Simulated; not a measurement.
# NCu3, PBE +U with spin-orbit coupling: a self-consistent calculation at fixed positions

Program: an electronic-structure code (development build), plane waves with its own PAW datasets. The cell is strained, with displaced atoms. It was generated, and needn't be a real material.

## Input

Lengths are in Å, energies in eV and positions fractional. Keys for the starting density, mixing and convergence are left out.

```yaml
crystal:
  lattice:
    - [3.907617, -0.015877, -0.073661]
    - [-0.015877, 3.860288, 0.124436]
    - [-0.073661, 0.124436, 3.807928]
  atoms:
    - { symbol: "N", position: [0.970826, 0.977509, 0.008825] }
    - { symbol: Cu, position: [0.526221, 0.962479, 0.079597], spin: 1, spin_axis: [-0.01933, 0.03265, 0.99928] }
    - { symbol: Cu, position: [0.02689, 0.51154, 0.93857], spin: 1, spin_axis: [-0.01933, 0.03265, 0.99928] }
    - { symbol: Cu, position: [0.958833, 0.982378, 0.479143], spin: 1, spin_axis: [-0.01933, 0.03265, 0.99928] }
kpoints:
  mp_grid: { grid: [5, 5, 5], shift: [0.5, 0.5, 0.0] }
magnetization:
  noncollinear: true
  spin_orbit: true
scf:
  occupations: { method: fermi_dirac, width: 0.0246 }
hamiltonian:
  pseudopotentials: { kind: paw_fr }
  xc: pbe
  hubbard:
    projectors: all-electron-ortho-atomic
    sites: [{ species: Cu, l: d, u_eff: 1.16 }]
basis:
  ecutwfc: 420
```

## Result

- Free energy: -20258.0842 eV per cell, -5064.5210 eV per atom (its zero depends on the PAW datasets)
- Energy extrapolated to zero smearing: -20258.0842 eV per cell
- Valence electrons: 62
- k-points at the start of the run: 125
- Spin: spinor wavefunctions, with every site's spin moment under 0.01 μB

Electrons near each atom are the smooth valence density's integral over a sphere (radii in Å: N 1.02, Cu 1.40). The spheres may overlap, only waves up to 11 Å⁻¹ are summed, and the values aren't ionic charges.

| Atom | Electrons |
|---|---|
| N 1 | 5.13 |
| Cu 2 | 19.02 |
| Cu 3 | 18.80 |
| Cu 4 | 19.13 |

Eigenvalues of the Hubbard occupation matrices (spin and orbital together):

- Cu 2 3d: 0.90 0.90 0.99 0.99 0.99 0.99 0.99 0.99 1.00 1.00
- Cu 3 3d: 0.89 0.89 0.99 0.99 0.99 0.99 0.99 0.99 1.00 1.00
- Cu 4 3d: 0.88 0.88 0.99 0.99 0.99 0.99 0.99 0.99 1.00 1.00

Long-wave Fourier components of the smooth valence density, as its integral over the cell times exp(-iG·r), in electrons:

| h k l | d, Å | Re | Im |
|---|---|---|---|
| 1 0 0 | 3.905 | 19.4 | 4.79 |
| 0 1 0 | 3.854 | 19.3 | 7.23 |
| 0 0 1 | 3.800 | 16.8 | -3.95 |
| 0 1 1 | 2.798 | -10.3 | -11.1 |
| 1 0 -1 | 2.776 | -12.2 | -13.0 |
| 1 -1 0 | 2.752 | -9.83 | 8.99 |
| 1 1 0 | 2.735 | -11.5 | 8.41 |
| 1 0 1 | 2.673 | -7.06 | 6.62 |
| 0 1 -1 | 2.623 | -12.8 | 16.0 |
| 1 -1 -1 | 2.310 | -33.9 | 4.66 |
| 1 1 1 | 2.240 | -32.0 | -1.91 |
| 1 1 -1 | 2.200 | -29.8 | -1.43 |
| 1 -1 1 | 2.155 | -28.3 | 2.65 |
| 2 0 0 | 1.953 | 32.7 | -1.16 |

This state isn't known to be the ground state.
